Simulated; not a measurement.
# PdBi2, r2SCAN: a self-consistent calculation at fixed positions

Program: an electronic-structure code (development build), plane waves with its own PAW datasets. The cell matches entry 9012857 of the Crystallography Open Database, at 0.996 times its volume per atom.

## Input

Lengths are in Å, energies in eV and positions fractional. Keys for the starting density, mixing and convergence are left out.

```yaml
crystal:
  lattice:
    - [-1.67853088, 1.67853088, 6.48196501]
    - [1.67853088, -1.67853088, 6.48196501]
    - [1.67853088, 1.67853088, -6.48196501]
  atoms:
    - { symbol: Pd, position: [0.0, 0.0, 0.0] }
    - { symbol: Bi, position: [0.363, 0.363, 0.0] }
    - { symbol: Bi, position: [0.637, 0.637, 0.0] }
kpoints:
  mp_grid: { grid: [6, 6, 7], shift: [0.0, 0.0, 0.0] }
magnetization:
  spin_polarized: false
scf:
  occupations: { method: fermi_dirac, width: 0.0126 }
  lower_state_search: "off"
hamiltonian:
  pseudopotentials: { kind: paw }
  xc: r2scan
basis:
  ecutwfc: 500
```

## Result

- Free energy: -31808.2873 eV per cell, -10602.7624 eV per atom (its zero depends on the PAW datasets)
- Energy extrapolated to zero smearing: -31808.2871 eV per cell
- Valence electrons: 48
- k-points at the start of the run: 76
- Spin: not polarised

Electrons near each atom are the smooth valence density's integral over a sphere (radii in Å: Pd 1.40, Bi 1.40). The spheres may overlap, only waves up to 11 Å⁻¹ are summed, and the values aren't ionic charges.

| Atom | Electrons |
|---|---|
| Pd 1 | 17.29 |
| Bi 2 | 12.81 |
| Bi 3 | 12.81 |

Long-wave Fourier components of the smooth valence density, as its integral over the cell times exp(-iG·r), in electrons:

| h k l | d, Å | Re | Im |
|---|---|---|---|
| 1 1 -1 | 6.482 | 12.5 | 0.00 |
| 0 1 0 | 3.250 | 1.29 | 0.00 |
| 0 1 -1 | 3.250 | 1.29 | 0.00 |
| 1 0 0 | 3.250 | 1.29 | 0.00 |
| 1 0 -1 | 3.250 | 1.29 | 0.00 |
| 2 2 -2 | 3.241 | -3.90 | 0.00 |
| 1 2 -1 | 2.651 | 22.0 | 0.00 |
| 1 2 -2 | 2.651 | 22.0 | 0.00 |
| 2 1 -1 | 2.651 | 22.0 | 0.00 |
| 2 1 -2 | 2.651 | 22.0 | 0.00 |
| 1 -1 0 | 2.374 | 21.0 | 0.00 |
| 0 0 1 | 2.374 | 21.0 | 0.00 |
| 0 2 -1 | 2.229 | 6.97 | 0.00 |
| 1 1 0 | 2.229 | 6.97 | 0.00 |

This state isn't known to be the ground state.
